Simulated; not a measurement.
# C2BH7, PBE: a self-consistent calculation at fixed positions

Program: an electronic-structure code (development build), plane waves with its own PAW datasets. The system is an isolated atom, molecule or cluster in a periodic box.

## Input

Lengths are in Å, energies in eV and positions fractional. Keys for the starting density, mixing and convergence are left out.

```yaml
crystal:
  lattice:
    - [14.530985, 0.0, 0.0]
    - [0.0, 14.703019, 0.0]
    - [0.0, 0.0, 14.966564]
  atoms:
    - { symbol: C, position: [0.465824839, 0.548323269, 0.42014367] }
    - { symbol: B, position: [0.518127604, 0.539160735, 0.523360057] }
    - { symbol: C, position: [0.548783041, 0.442559007, 0.552035913] }
    - { symbol: H, position: [0.473928492, 0.484427012, 0.386318218] }
    - { symbol: H, position: [0.397898456, 0.560372295, 0.426754983] }
    - { symbol: H, position: [0.502231621, 0.602344284, 0.387663905] }
    - { symbol: H, position: [0.51085561, 0.606757201, 0.574729036] }
    - { symbol: H, position: [0.595326752, 0.464197998, 0.613681782] }
    - { symbol: H, position: [0.514751777, 0.393242799, 0.56529204] }
    - { symbol: H, position: [0.602101544, 0.419857091, 0.497505473] }
kpoints:
  mp_grid: { grid: [1, 1, 1], shift: [0.0, 0.0, 0.0] }
magnetization:
  spin_polarized: false
scf:
  occupations: { method: fermi_dirac, width: 0.0149 }
  lower_state_search: "off"
hamiltonian:
  pseudopotentials: { kind: paw }
  xc: pbe
basis:
  ecutwfc: 420
```

## Result

- Free energy: -768.2669 eV per cell, -76.8267 eV per atom (its zero depends on the PAW datasets)
- Energy extrapolated to zero smearing: -768.2669 eV per cell
- Valence electrons: 18
- k-points at the start of the run: 1
- Spin: not polarised

Electrons near each atom are the smooth valence density's integral over a sphere (radii in Å: C 1.06, B 1.15, H 0.66). The spheres may overlap, only waves up to 11 Å⁻¹ are summed, and the values aren't ionic charges.

| Atom | Electrons |
|---|---|
| C 1 | 4.61 |
| B 2 | 3.17 |
| C 3 | 4.65 |
| H 4 | 0.90 |
| H 5 | 0.97 |
| H 6 | 0.89 |
| H 7 | 0.75 |
| H 8 | 0.77 |
| H 9 | 1.14 |
| H 10 | 0.77 |

Long-wave Fourier components of the smooth valence density, as its integral over the cell times exp(-iG·r), in electrons:

| h k l | d, Å | Re | Im |
|---|---|---|---|
| 0 0 1 | 14.967 | -15.9 | -0.45 |
| 0 1 0 | 14.703 | -16.2 | 0.70 |
| 1 0 0 | 14.531 | -16.7 | 1.21 |
| 0 1 1 | 10.489 | 15.8 | 0.03 |
| 0 1 -1 | 10.489 | 12.8 | -0.97 |
| 1 0 1 | 10.425 | 13.1 | -0.68 |
| 1 0 -1 | 10.425 | 16.3 | -1.66 |
| 1 1 0 | 10.335 | 16.3 | -1.83 |
| 1 -1 0 | 10.335 | 13.9 | -0.28 |
| 1 1 1 | 8.505 | -14.2 | 1.04 |
| 1 1 -1 | 8.505 | -14.5 | 2.10 |
| 1 -1 1 | 8.505 | -9.40 | -0.07 |
| 1 -1 -1 | 8.505 | -15.0 | 1.00 |
| 0 0 2 | 7.483 | 10.4 | 0.34 |

This state isn't known to be the ground state.
